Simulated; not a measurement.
# Cd2W2N8, r2SCAN: a self-consistent calculation at fixed positions

Program: an electronic-structure code (development build), plane waves with its own PAW datasets. The cell is a known structure type with other elements put in, at an estimated volume. It was generated, and needn't be a real material.

## Input

Lengths are in Å, energies in eV and positions fractional. Keys for the starting density, mixing and convergence are left out.

```yaml
crystal:
  lattice:
    - [5.03187126, 0.0, 0.0]
    - [0.0, 5.85831478, 0.0]
    - [-0.13276335, 0.0, 5.07003827]
  atoms:
    - { symbol: Cd, position: [0.5, 0.6979, 0.25] }
    - { symbol: Cd, position: [0.5, 0.3021, 0.75] }
    - { symbol: W, position: [0.0, 0.1784, 0.25] }
    - { symbol: W, position: [0.0, 0.8216, 0.75] }
    - { symbol: "N", position: [0.203, 0.096, 0.952] }
    - { symbol: "N", position: [0.797, 0.096, 0.548] }
    - { symbol: "N", position: [0.797, 0.904, 0.048] }
    - { symbol: "N", position: [0.203, 0.904, 0.452] }
    - { symbol: "N", position: [0.241, 0.371, 0.382] }
    - { symbol: "N", position: [0.759, 0.371, 0.118] }
    - { symbol: "N", position: [0.759, 0.629, 0.618] }
    - { symbol: "N", position: [0.241, 0.629, 0.882] }
kpoints:
  mp_grid: { grid: [4, 3, 4], shift: [0.0, 0.0, 0.0] }
magnetization:
  spin_polarized: false
scf:
  occupations: { method: fermi_dirac }
  lower_state_search: "off"
hamiltonian:
  pseudopotentials: { kind: paw }
  xc: r2scan
basis:
  ecutwfc: 500
```

## Result

- Free energy: -40396.3797 eV per cell, -3366.3650 eV per atom (its zero depends on the PAW datasets)
- Energy extrapolated to zero smearing: -40396.2097 eV per cell
- Valence electrons: 108
- k-points at the start of the run: 20
- Spin: not polarised

Electrons near each atom are the smooth valence density's integral over a sphere (radii in Å: Cd 1.40, W 1.40, N 1.02). The spheres may overlap, only waves up to 11 Å⁻¹ are summed, and the values aren't ionic charges.

| Atom | Electrons |
|---|---|
| Cd 1 | 18.79 |
| Cd 2 | 18.79 |
| W 3 | 14.02 |
| W 4 | 14.02 |
| N 5 | 4.85 |
| N 6 | 4.85 |
| N 7 | 4.85 |
| N 8 | 4.85 |
| N 9 | 4.88 |
| N 10 | 4.88 |
| N 11 | 4.88 |
| N 12 | 4.88 |

Long-wave Fourier components of the smooth valence density, as its integral over the cell times exp(-iG·r), in electrons:

| h k l | d, Å | Re | Im |
|---|---|---|---|
| 0 1 0 | 5.858 | 0.97 | 0.00 |
| 1 0 0 | 5.030 | -6.46 | 0.00 |
| 0 1 1 | 3.834 | 7.64 | 0.00 |
| 0 1 -1 | 3.834 | -7.64 | 0.00 |
| 1 1 0 | 3.816 | 20.8 | 0.00 |
| 1 -1 0 | 3.816 | 20.8 | 0.00 |
| 1 1 -1 | 3.079 | 39.1 | 0.00 |
| 1 -1 -1 | 3.079 | -39.1 | 0.00 |
| 1 1 1 | 3.020 | -38.1 | 0.00 |
| 1 -1 1 | 3.020 | 38.1 | 0.00 |
| 0 2 0 | 2.929 | -25.7 | 0.00 |
| 0 2 1 | 2.536 | -12.8 | 0.00 |
| 0 2 -1 | 2.536 | 12.8 | 0.00 |
| 0 0 2 | 2.535 | -25.1 | 0.00 |

This state isn't known to be the ground state.
